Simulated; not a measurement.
# B7Zr4, a composed functional: a self-consistent calculation at fixed positions

Program: an electronic-structure code (development build), plane waves with its own PAW datasets. The cell is a crystal's, with a point defect. It was generated, and needn't be a real material.

## Input

Lengths are in Å, energies in eV and positions fractional. Keys for the starting density, mixing and convergence are left out.

```yaml
crystal:
  lattice:
    - [4.614323, -0.046418, -0.022433]
    - [-2.347361, 4.082181, 0.047402]
    - [-0.036859, 0.068655, 7.445946]
  atoms:
    - { symbol: B, position: [0.823726, 0.661775, 0.255482] }
    - { symbol: B, position: [0.156359, 0.820709, 0.74893] }
    - { symbol: B, position: [0.320545, 0.157342, 0.251077] }
    - { symbol: B, position: [0.162864, 0.337918, 0.747912] }
    - { symbol: B, position: [0.824013, 0.159862, 0.248339] }
    - { symbol: B, position: [0.67133, 0.831754, 0.752087] }
    - { symbol: Zr, position: [0.339124, 0.677836, 0.051248] }
    - { symbol: Zr, position: [0.659517, 0.329115, 0.555776] }
    - { symbol: Zr, position: [0.327169, 0.668906, 0.444617] }
    - { symbol: Zr, position: [0.666416, 0.327985, 0.951572] }
    - { symbol: B, position: [0.991322, 0.990148, 0.501592] }
kpoints:
  mp_grid: { grid: [5, 5, 3], shift: [0.0, 0.0, 0.5] }
magnetization:
  spin_polarized: false
scf:
  occupations: { method: fermi_dirac, width: 0.0365 }
  lower_state_search: "off"
hamiltonian:
  pseudopotentials: { kind: paw }
  xc: { exchange: { rpw86: 0.73, slater: 0.27 }, correlation: pbe }
basis:
  ecutwfc: 420
```

## Result

- Free energy: -17767.8228 eV per cell, -1615.2566 eV per atom (its zero depends on the PAW datasets)
- Energy extrapolated to zero smearing: -17767.8032 eV per cell
- Valence electrons: 69
- k-points at the start of the run: 38
- Spin: not polarised

Electrons near each atom are the smooth valence density's integral over a sphere (radii in Å: B 1.15, Zr 1.40). The spheres may overlap, only waves up to 11 Å⁻¹ are summed, and the values aren't ionic charges.

| Atom | Electrons |
|---|---|
| B 1 | 2.53 |
| B 2 | 2.53 |
| B 3 | 2.51 |
| B 4 | 2.51 |
| B 5 | 2.53 |
| B 6 | 2.51 |
| Zr 7 | 10.28 |
| Zr 8 | 10.35 |
| Zr 9 | 10.36 |
| Zr 10 | 10.27 |
| B 11 | 2.53 |

Long-wave Fourier components of the smooth valence density, as its integral over the cell times exp(-iG·r), in electrons:

| h k l | d, Å | Re | Im |
|---|---|---|---|
| 0 0 1 | 7.445 | -2.43 | -0.13 |
| 0 1 0 | 4.058 | -11.1 | 0.40 |
| 1 -1 0 | 4.045 | -12.6 | -0.26 |
| 1 0 0 | 3.977 | -12.0 | 0.08 |
| 0 0 2 | 3.722 | 14.5 | -0.19 |
| 0 1 1 | 3.590 | 3.95 | -0.30 |
| 1 -1 -1 | 3.581 | -6.84 | 0.18 |
| 0 1 -1 | 3.536 | -6.36 | 0.25 |
| 1 -1 1 | 3.529 | 3.04 | 0.44 |
| 1 0 1 | 3.509 | -6.82 | 0.58 |
| 1 0 -1 | 3.507 | 3.12 | 0.18 |
| 0 1 2 | 2.768 | -8.39 | -0.19 |
| 1 -1 -2 | 2.763 | -8.24 | -0.21 |
| 0 1 -2 | 2.719 | -7.00 | 0.04 |

This state isn't known to be the ground state.
